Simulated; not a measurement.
# O6Cu3LuBa2, r2SCAN: a self-consistent calculation at fixed positions

Program: an electronic-structure code (development build), plane waves with its own PAW datasets. The cell is strained, with displaced atoms. It was generated, and needn't be a real material.

## Input

Lengths are in Å, energies in eV and positions fractional. Keys for the starting density, mixing and convergence are left out.

```yaml
crystal:
  lattice:
    - [3.777272, -0.034975, -0.044904]
    - [-0.034975, 3.749849, 0.015593]
    - [-0.138471, 0.048084, 11.871951]
  atoms:
    - { symbol: O, position: [0.091005, 0.019948, 0.144935] }
    - { symbol: O, position: [0.024354, 0.985278, 0.851549] }
    - { symbol: Cu, position: [0.997089, 0.020494, 0.369714] }
    - { symbol: Cu, position: [0.018554, 0.010229, 0.627204] }
    - { symbol: Lu, position: [0.509375, 0.539255, 0.512255] }
    - { symbol: Ba, position: [0.517118, 0.494706, 0.198973] }
    - { symbol: Ba, position: [0.53739, 0.531239, 0.793034] }
    - { symbol: Cu, position: [0.960723, 0.984438, 0.002599] }
    - { symbol: O, position: [0.016885, 0.504243, 0.387737] }
    - { symbol: O, position: [0.474925, 0.021103, 0.370178] }
    - { symbol: O, position: [0.937259, 0.469284, 0.602738] }
    - { symbol: O, position: [0.499144, 0.064888, 0.634732] }
kpoints:
  mp_grid: { grid: [5, 5, 2], shift: [0.5, 0.5, 0.5] }
magnetization:
  spin_polarized: false
scf:
  occupations: { method: gaussian, width: 0.018 }
  lower_state_search: "off"
hamiltonian:
  pseudopotentials: { kind: paw }
  xc: r2scan
basis:
  ecutwfc: 500
```

## Result

- Free energy: -49984.8348 eV per cell, -4165.4029 eV per atom (its zero depends on the PAW datasets)
- Energy extrapolated to zero smearing: -49984.8341 eV per cell
- Valence electrons: 138
- k-points at the start of the run: 25
- Spin: not polarised

Electrons near each atom are the smooth valence density's integral over a sphere (radii in Å: O 0.95, Cu 1.40, Lu 1.40, Ba 1.40). The spheres may overlap, only waves up to 11 Å⁻¹ are summed, and the values aren't ionic charges.

| Atom | Electrons |
|---|---|
| O 1 | 5.72 |
| O 2 | 5.67 |
| Cu 3 | 19.61 |
| Cu 4 | 19.67 |
| Lu 5 | 23.24 |
| Ba 6 | 7.43 |
| Ba 7 | 7.44 |
| Cu 8 | 19.29 |
| O 9 | 5.76 |
| O 10 | 5.74 |
| O 11 | 5.89 |
| O 12 | 5.80 |

Long-wave Fourier components of the smooth valence density, as its integral over the cell times exp(-iG·r), in electrons:

| h k l | d, Å | Re | Im |
|---|---|---|---|
| 0 0 1 | 11.869 | -35.8 | 1.35 |
| 0 0 2 | 5.935 | 24.0 | -4.46 |
| 0 0 3 | 3.956 | 16.0 | 3.50 |
| 1 0 0 | 3.776 | 27.0 | 2.17 |
| 0 1 0 | 3.749 | 28.6 | 0.34 |
| 1 0 -1 | 3.623 | 17.4 | 3.39 |
| 0 1 1 | 3.583 | 15.9 | -0.06 |
| 1 0 1 | 3.574 | 12.0 | -0.33 |
| 0 1 -1 | 3.567 | 18.4 | 3.00 |
| 1 0 -2 | 3.220 | 3.11 | 1.16 |
| 0 1 2 | 3.181 | -4.69 | 7.91 |
| 0 1 -2 | 3.159 | -0.73 | 2.95 |
| 1 0 2 | 3.152 | 1.44 | 8.62 |
| 0 0 4 | 2.967 | -20.0 | -7.79 |

This state isn't known to be the ground state.
